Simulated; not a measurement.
# Ti2O4Ni2, PBE +U: a self-consistent calculation at fixed positions

Program: an electronic-structure code (development build), plane waves with its own PAW datasets. The cell is a known structure type with other elements put in, at an estimated volume. It was generated, and needn't be a real material.

## Input

Lengths are in Å, energies in eV and positions fractional. Keys for the starting density, mixing and convergence are left out.

```yaml
crystal:
  lattice:
    - [2.94356791, -1.69946616, 5.64281228]
    - [-1.47178346, 2.54920469, 0.0]
    - [2.94356791, 1.69946616, -5.64281228]
  atoms:
    - { symbol: Ti, position: [0.0, 0.0, 0.0] }
    - { symbol: Ti, position: [0.5, 0.0, 0.5] }
    - { symbol: O, position: [0.21584, 0.21584, 0.89208] }
    - { symbol: O, position: [0.71584, 0.21584, 0.39208] }
    - { symbol: O, position: [0.28416, 0.78416, 0.60792] }
    - { symbol: O, position: [0.78416, 0.78416, 0.10792] }
    - { symbol: Ni, position: [0.0, 0.0, 0.5] }
    - { symbol: Ni, position: [0.5, 0.0, 0.0] }
kpoints:
  mp_grid: { grid: [4, 7, 4], shift: [0.5, 0.5, 0.5] }
magnetization:
  spin_polarized: true
scf:
  occupations: { method: fermi_dirac }
hamiltonian:
  pseudopotentials: { kind: paw }
  xc: pbe
  hubbard:
    projectors: all-electron-ortho-atomic
    sites:
      - { species: Ni, l: d, u: 1.92, j: 0.67 }
      - { species: Ti, l: d, u: 5.77, j: 0.82 }
total_charge: 1
basis:
  ecutwfc: 420
```

## Result

- Free energy: -18952.6048 eV per cell, -2369.0756 eV per atom (its zero depends on the PAW datasets)
- Energy extrapolated to zero smearing: -18952.5443 eV per cell
- Valence electrons: 83
- k-points at the start of the run: 56 (the crystal's symmetry wasn't imposed)
- Spin: collinear
- Total spin moment of the cell: about 3.5 μB

Electrons near each atom are the smooth valence density's integral over a sphere (radii in Å: Ti 1.40, O 0.95, Ni 1.38). The spheres may overlap, only waves up to 11 Å⁻¹ are summed, and the values aren't ionic charges. The spin moments are the program's own, from other spheres that don't overlap.

| Atom | Electrons | Spin moment, μB |
|---|---|---|
| Ti 1 | 11.51 | -0.46 |
| Ti 2 | 11.52 | 0.68 |
| O 3 | 5.77 | 0.07 |
| O 4 | 5.77 | 0.02 |
| O 5 | 5.77 | 0.02 |
| O 6 | 5.77 | 0.07 |
| Ni 7 | 18.21 | 1.32 |
| Ni 8 | 18.21 | 1.31 |

Long-wave Fourier components of the smooth valence density, as its integral over the cell times exp(-iG·r), in electrons:

| h k l | d, Å | Re | Im |
|---|---|---|---|
| 1 0 -1 | 5.643 | -22.6 | 0.00 |
| 2 0 -2 | 2.821 | 29.3 | 0.00 |
| 1 0 1 | 2.521 | 0.15 | 0.00 |
| 1 -1 1 | 2.521 | 0.15 | 0.00 |
| 1 -1 -1 | 2.521 | 0.22 | 0.00 |
| 0 1 0 | 2.441 | 39.5 | 0.00 |
| 0 0 2 | 2.441 | 39.5 | 0.00 |
| 2 -1 0 | 2.441 | 39.5 | 0.00 |
| 2 0 0 | 2.184 | 20.9 | 0.00 |
| 0 1 -2 | 2.184 | 20.9 | 0.00 |
| 2 -1 -2 | 2.184 | 20.9 | 0.00 |
| 1 1 -1 | 2.037 | -23.3 | 0.00 |
| 1 0 -3 | 2.037 | -23.3 | 0.00 |
| 3 -1 -1 | 2.037 | -23.3 | 0.00 |

This state isn't known to be the ground state.
